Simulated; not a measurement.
# Tl2Se6NaMo, revPBE0: a self-consistent calculation at fixed positions

Program: an electronic-structure code (development build), plane waves with its own PAW datasets. The cell is a known structure type with other elements put in, at an estimated volume. It was generated, and needn't be a real material.

## Input

Lengths are in Å, energies in eV and positions fractional. Keys for the starting density, mixing and convergence are left out.

```yaml
crystal:
  lattice:
    - [0.0, 5.017015, 5.017015]
    - [5.017015, 0.0, 5.017015]
    - [5.017015, 5.017015, 0.0]
  atoms:
    - { symbol: Tl, position: [0.25, 0.25, 0.25] }
    - { symbol: Tl, position: [0.75, 0.75, 0.75] }
    - { symbol: Se, position: [0.765, 0.235, 0.235] }
    - { symbol: Se, position: [0.235, 0.765, 0.235] }
    - { symbol: Se, position: [0.235, 0.765, 0.765] }
    - { symbol: Se, position: [0.765, 0.235, 0.765] }
    - { symbol: Se, position: [0.235, 0.235, 0.765] }
    - { symbol: Se, position: [0.765, 0.765, 0.235] }
    - { symbol: Na, position: [0.5, 0.5, 0.5] }
    - { symbol: Mo, position: [0.0, 0.0, 0.0] }
kpoints:
  mp_grid: { grid: [2, 2, 2], shift: [0, 0, 0] }
magnetization:
  spin_polarized: false
scf:
  occupations: { method: fermi_dirac }
hamiltonian:
  pseudopotentials: { kind: paw }
  xc: revpbe0
basis:
  ecutwfc: 420
```

## Result

The hybrid ran on the mesh above. Its free energy and density were then corrected to a 3×3×3 mesh, by adding the change that a revPBE run showed between the two meshes.

- Free energy: -62195.8178 eV per cell, -6219.5818 eV per atom (its zero depends on the PAW datasets)
- Valence electrons: 145
- k-points at the start of the run: 3
- Spin: not polarised

Electrons near each atom are the smooth valence density's integral over a sphere (radii in Å: Tl 1.40, Se 1.40, Na 1.40, Mo 1.40). The spheres may overlap, only waves up to 11 Å⁻¹ are summed, and the values aren't ionic charges.

| Atom | Electrons |
|---|---|
| Tl 1 | 11.10 |
| Tl 2 | 11.10 |
| Se 3 | 15.06 |
| Se 4 | 15.06 |
| Se 5 | 15.06 |
| Se 6 | 15.06 |
| Se 7 | 15.06 |
| Se 8 | 15.06 |
| Na 9 | 8.60 |
| Mo 10 | 13.03 |

Long-wave Fourier components of the smooth valence density, as its integral over the cell times exp(-iG·r), in electrons:

| h k l | d, Å | Re | Im |
|---|---|---|---|
| 0 1 0 | 5.793 | 11.5 | 0.00 |
| 1 0 0 | 5.793 | 11.5 | 0.00 |
| 1 1 1 | 5.793 | 11.5 | 0.00 |
| 0 0 1 | 5.793 | 11.5 | 0.00 |
| 0 1 1 | 5.017 | 26.7 | 0.00 |
| 1 0 1 | 5.017 | 26.7 | 0.00 |
| 1 1 0 | 5.017 | 26.7 | 0.00 |
| 1 -1 0 | 3.548 | 8.91 | 0.00 |
| 0 1 -1 | 3.548 | 8.91 | 0.00 |
| 1 0 -1 | 3.548 | 8.91 | 0.00 |
| 1 2 1 | 3.548 | 8.91 | 0.00 |
| 2 1 1 | 3.548 | 8.91 | 0.00 |
| 1 1 2 | 3.548 | 8.91 | 0.00 |
| 0 2 1 | 3.025 | -1.02 | 0.00 |

This state isn't known to be the ground state.
